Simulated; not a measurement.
# Zn2F2Fe6Cl, r2SCAN: a self-consistent calculation at fixed positions

Program: an electronic-structure code (development build), plane waves with its own PAW datasets. The cell is a crystal's, with a point defect. It was generated, and needn't be a real material.

## Input

Lengths are in Å, energies in eV and positions fractional. Keys for the starting density, mixing and convergence are left out.

```yaml
crystal:
  lattice:
    - [5.482399, 0.081527, -0.012104]
    - [-2.670595, 4.70864, 0.067306]
    - [-2.730693, 1.618506, 5.758249]
  atoms:
    - { symbol: Zn, position: [0.001994, 0.993788, 0.000324] }
    - { symbol: Zn, position: [0.501812, 0.504003, 0.495556] }
    - { symbol: F, position: [0.241396, 0.748661, 0.754149] }
    - { symbol: F, position: [0.734292, 0.238915, 0.249242] }
    - { symbol: Fe, position: [0.526807, 0.745563, 0.750563] }
    - { symbol: Fe, position: [0.25797, 0.028843, 0.756948] }
    - { symbol: Fe, position: [0.979186, 0.477009, 0.747409] }
    - { symbol: Fe, position: [0.478395, 0.256349, 0.243776] }
    - { symbol: Fe, position: [0.752043, 0.975191, 0.245041] }
    - { symbol: Fe, position: [0.021218, 0.526909, 0.242185] }
    - { symbol: Cl, position: [0.828262, 0.193267, 0.521785] }
kpoints:
  mp_grid: { grid: [4, 4, 3], shift: [0.5, 0.5, 0.5] }
magnetization:
  spin_polarized: false
scf:
  occupations: { method: fermi_dirac, width: 0.0292 }
  lower_state_search: "off"
hamiltonian:
  pseudopotentials: { kind: paw }
  xc: r2scan
total_charge: 1
basis:
  ecutwfc: 500
```

## Result

- Free energy: -36245.4793 eV per cell, -3295.0436 eV per atom (its zero depends on the PAW datasets)
- Energy extrapolated to zero smearing: -36245.4533 eV per cell
- Valence electrons: 140
- k-points at the start of the run: 24
- Spin: not polarised

Electrons near each atom are the smooth valence density's integral over a sphere (radii in Å: Zn 1.40, F 0.96, Fe 1.40, Cl 1.28). The spheres may overlap, only waves up to 11 Å⁻¹ are summed, and the values aren't ionic charges.

| Atom | Electrons |
|---|---|
| Zn 1 | 11.58 |
| Zn 2 | 11.53 |
| F 3 | 7.68 |
| F 4 | 8.09 |
| Fe 5 | 16.70 |
| Fe 6 | 17.33 |
| Fe 7 | 17.51 |
| Fe 8 | 18.02 |
| Fe 9 | 17.34 |
| Fe 10 | 16.84 |
| Cl 11 | 7.43 |

Long-wave Fourier components of the smooth valence density, as its integral over the cell times exp(-iG·r), in electrons:

| h k l | d, Å | Re | Im |
|---|---|---|---|
| 0 0 1 | 5.730 | -3.18 | 0.42 |
| 1 0 0 | 4.642 | 1.68 | 4.87 |
| 0 1 0 | 4.545 | 1.10 | -4.04 |
| 1 -1 -1 | 4.541 | 3.82 | -4.04 |
| 0 1 1 | 4.202 | -10.5 | 4.33 |
| 1 0 -1 | 4.181 | -12.9 | -5.51 |
| 1 -1 0 | 4.085 | -12.9 | 2.24 |
| 1 0 1 | 3.219 | 43.0 | -3.23 |
| 1 -1 -2 | 3.195 | 40.0 | 0.74 |
| 0 1 -1 | 3.145 | 42.6 | 3.28 |
| 0 0 2 | 2.865 | -57.2 | -2.16 |
| 0 1 2 | 2.820 | -0.06 | -1.34 |
| 1 0 -2 | 2.785 | -0.48 | 3.79 |
| 1 1 0 | 2.776 | 1.43 | 1.07 |

This state isn't known to be the ground state.
